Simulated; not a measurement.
# N, PBE: a self-consistent calculation at fixed positions

Program: an electronic-structure code (development build), plane waves with its own PAW datasets. The system is an isolated atom, molecule or cluster in a periodic box.

## Input

Lengths are in Å, energies in eV and positions fractional. Keys for the starting density, mixing and convergence are left out.

```yaml
crystal:
  lattice:
    - [11.819145, 0.0, 0.0]
    - [0.0, 9.059135, 0.0]
    - [0.0, 0.0, 10.837352]
  atoms:
    - { symbol: "N", position: [0.050402, 0.860914, 0.862151] }
kpoints:
  mp_grid: { grid: [1, 1, 1], shift: [0.0, 0.0, 0.0] }
magnetization:
  spin_polarized: false
scf:
  occupations: { method: fermi_dirac, width: 0.0654 }
  lower_state_search: "off"
hamiltonian:
  pseudopotentials: { kind: paw }
  xc: pbe
basis:
  ecutwfc: 420
```

## Result

- Free energy: -375.8816 eV per cell, -375.8816 eV per atom (its zero depends on the PAW datasets)
- Energy extrapolated to zero smearing: -375.7456 eV per cell
- Valence electrons: 5
- k-points at the start of the run: 1
- Spin: not polarised

Electrons near each atom are the smooth valence density's integral over a sphere (radii in Å: N 1.02). The spheres may overlap, only waves up to 11 Å⁻¹ are summed, and the values aren't ionic charges.

| Atom | Electrons |
|---|---|
| N 1 | 3.99 |

Long-wave Fourier components of the smooth valence density, as its integral over the cell times exp(-iG·r), in electrons:

| h k l | d, Å | Re | Im |
|---|---|---|---|
| 1 0 0 | 11.819 | 4.59 | -1.51 |
| 0 0 1 | 10.837 | 3.11 | 3.66 |
| 0 1 0 | 9.059 | 3.03 | 3.62 |
| 1 0 1 | 7.988 | 3.96 | 2.43 |
| 1 0 -1 | 7.988 | 1.76 | -4.30 |
| 1 1 0 | 7.190 | 3.88 | 2.42 |
| 1 -1 0 | 7.190 | 1.70 | -4.24 |
| 0 1 1 | 6.951 | -0.77 | 4.48 |
| 0 1 -1 | 6.951 | 4.54 | 0.04 |
| 1 1 1 | 5.991 | 0.65 | 4.35 |
| 1 1 -1 | 5.991 | 4.19 | -1.34 |
| 1 -1 1 | 5.991 | 4.17 | -1.40 |
| 1 -1 -1 | 5.991 | -2.05 | -3.89 |
| 2 0 0 | 5.910 | 3.53 | -2.59 |

This state isn't known to be the ground state.
